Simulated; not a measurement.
# ThC2, a composed functional: a self-consistent calculation at fixed positions

Program: an electronic-structure code (development build), plane waves with its own PAW datasets. The cell is a known structure type with other elements put in, at an estimated volume. It was generated, and needn't be a real material.

## Input

Lengths are in Å, energies in eV and positions fractional. Keys for the starting density, mixing and convergence are left out.

```yaml
crystal:
  lattice:
    - [0.0, 2.803316, 2.803316]
    - [2.803316, 0.0, 2.803316]
    - [2.803316, 2.803316, 0.0]
  atoms:
    - { symbol: Th, position: [0.0, 0.0, 0.0] }
    - { symbol: C, position: [0.25, 0.25, 0.25] }
    - { symbol: C, position: [0.75, 0.75, 0.75] }
kpoints:
  mp_grid: { grid: [6, 6, 6], shift: [0.0, 0.0, 0.0] }
magnetization:
  spin_polarized: false
scf:
  occupations: { method: fermi_dirac }
  lower_state_search: "off"
hamiltonian:
  pseudopotentials: { kind: paw }
  xc: { exchange: pbe, correlation: pbe }
basis:
  ecutwfc: 420
```

## Result

- Free energy: -13731.5157 eV per cell, -4577.1719 eV per atom (its zero depends on the PAW datasets)
- Energy extrapolated to zero smearing: -13731.4678 eV per cell
- Valence electrons: 20
- k-points at the start of the run: 16
- Spin: not polarised

Electrons near each atom are the smooth valence density's integral over a sphere (radii in Å: Th 1.40, C 1.06). The spheres may overlap, only waves up to 11 Å⁻¹ are summed, and the values aren't ionic charges.

| Atom | Electrons |
|---|---|
| Th 1 | 8.96 |
| C 2 | 3.62 |
| C 3 | 3.62 |

Long-wave Fourier components of the smooth valence density, as its integral over the cell times exp(-iG·r), in electrons:

| h k l | d, Å | Re | Im |
|---|---|---|---|
| 0 0 1 | 3.237 | 4.52 | 0.00 |
| 0 1 0 | 3.237 | 4.52 | 0.00 |
| 1 0 0 | 3.237 | 4.52 | 0.00 |
| 1 1 1 | 3.237 | 4.52 | 0.00 |
| 0 1 1 | 2.803 | -0.97 | 0.00 |
| 1 0 1 | 2.803 | -0.97 | 0.00 |
| 1 1 0 | 2.803 | -0.97 | 0.00 |
| 0 1 -1 | 1.982 | 3.26 | 0.00 |
| 1 0 -1 | 1.982 | 3.26 | 0.00 |
| 1 1 2 | 1.982 | 3.26 | 0.00 |
| 1 2 1 | 1.982 | 3.26 | 0.00 |
| 1 -1 0 | 1.982 | 3.26 | 0.00 |
| 2 1 1 | 1.982 | 3.26 | 0.00 |
| 0 1 2 | 1.690 | 0.20 | 0.00 |

This state isn't known to be the ground state.
